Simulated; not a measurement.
# F6K2Ir, r2SCAN: a self-consistent calculation at fixed positions

Program: an electronic-structure code (development build), plane waves with its own PAW datasets. The cell matches entry 1531415 of the Crystallography Open Database, at 1.045 times its volume per atom.

## Input

Lengths are in Å, energies in eV and positions fractional. Keys for the starting density, mixing and convergence are left out.

```yaml
crystal:
  lattice:
    - [5.874147, 0.0, 0.0]
    - [-2.937074, 5.087163, 0.0]
    - [0.0, 0.0, 4.719166]
  atoms:
    - { symbol: F, position: [0.1626, 0.8374, 0.226] }
    - { symbol: F, position: [0.1626, 0.3252, 0.226] }
    - { symbol: F, position: [0.6748, 0.8374, 0.226] }
    - { symbol: F, position: [0.8374, 0.1626, 0.774] }
    - { symbol: F, position: [0.3252, 0.1626, 0.774] }
    - { symbol: F, position: [0.8374, 0.6748, 0.774] }
    - { symbol: K, position: [0.3333, 0.6667, 0.7088] }
    - { symbol: K, position: [0.6667, 0.3333, 0.2912] }
    - { symbol: Ir, position: [0.0, 0.0, 0.0] }
kpoints:
  mp_grid: { grid: [4, 4, 4], shift: [0.0, 0.0, 0.5] }
magnetization:
  spin_polarized: false
scf:
  occupations: { method: fermi_dirac }
  lower_state_search: "off"
hamiltonian:
  pseudopotentials: { kind: paw }
  xc: r2scan
basis:
  ecutwfc: 500
```

## Result

- Free energy: -19896.4597 eV per cell, -2210.7177 eV per atom (its zero depends on the PAW datasets)
- Energy extrapolated to zero smearing: -19896.3326 eV per cell
- Valence electrons: 77
- k-points at the start of the run: 20
- Spin: not polarised

Electrons near each atom are the smooth valence density's integral over a sphere (radii in Å: F 0.96, K 1.40, Ir 1.40). The spheres may overlap, only waves up to 11 Å⁻¹ are summed, and the values aren't ionic charges.

| Atom | Electrons |
|---|---|
| F 1 | 6.72 |
| F 2 | 6.72 |
| F 3 | 6.72 |
| F 4 | 6.72 |
| F 5 | 6.72 |
| F 6 | 6.72 |
| K 7 | 7.79 |
| K 8 | 7.79 |
| Ir 9 | 16.30 |

Long-wave Fourier components of the smooth valence density, as its integral over the cell times exp(-iG·r), in electrons:

| h k l | d, Å | Re | Im |
|---|---|---|---|
| 1 0 0 | 5.087 | 14.2 | 0.00 |
| 0 1 0 | 5.087 | 14.2 | 0.00 |
| 1 -1 0 | 5.087 | 14.2 | 0.00 |
| 0 0 1 | 4.719 | 15.4 | 0.00 |
| 1 0 1 | 3.460 | 13.4 | 0.00 |
| 1 0 -1 | 3.460 | 13.3 | 0.00 |
| 0 1 1 | 3.460 | 13.3 | 0.00 |
| 0 1 -1 | 3.460 | 13.4 | 0.00 |
| 1 -1 1 | 3.460 | 13.3 | 0.00 |
| 1 -1 -1 | 3.460 | 13.4 | 0.00 |
| 1 1 0 | 2.937 | 8.60 | 0.00 |
| 1 -2 0 | 2.937 | 8.60 | 0.00 |
| 2 -1 0 | 2.937 | 8.60 | 0.00 |
| 2 0 0 | 2.544 | -10.9 | 0.00 |

This state isn't known to be the ground state.
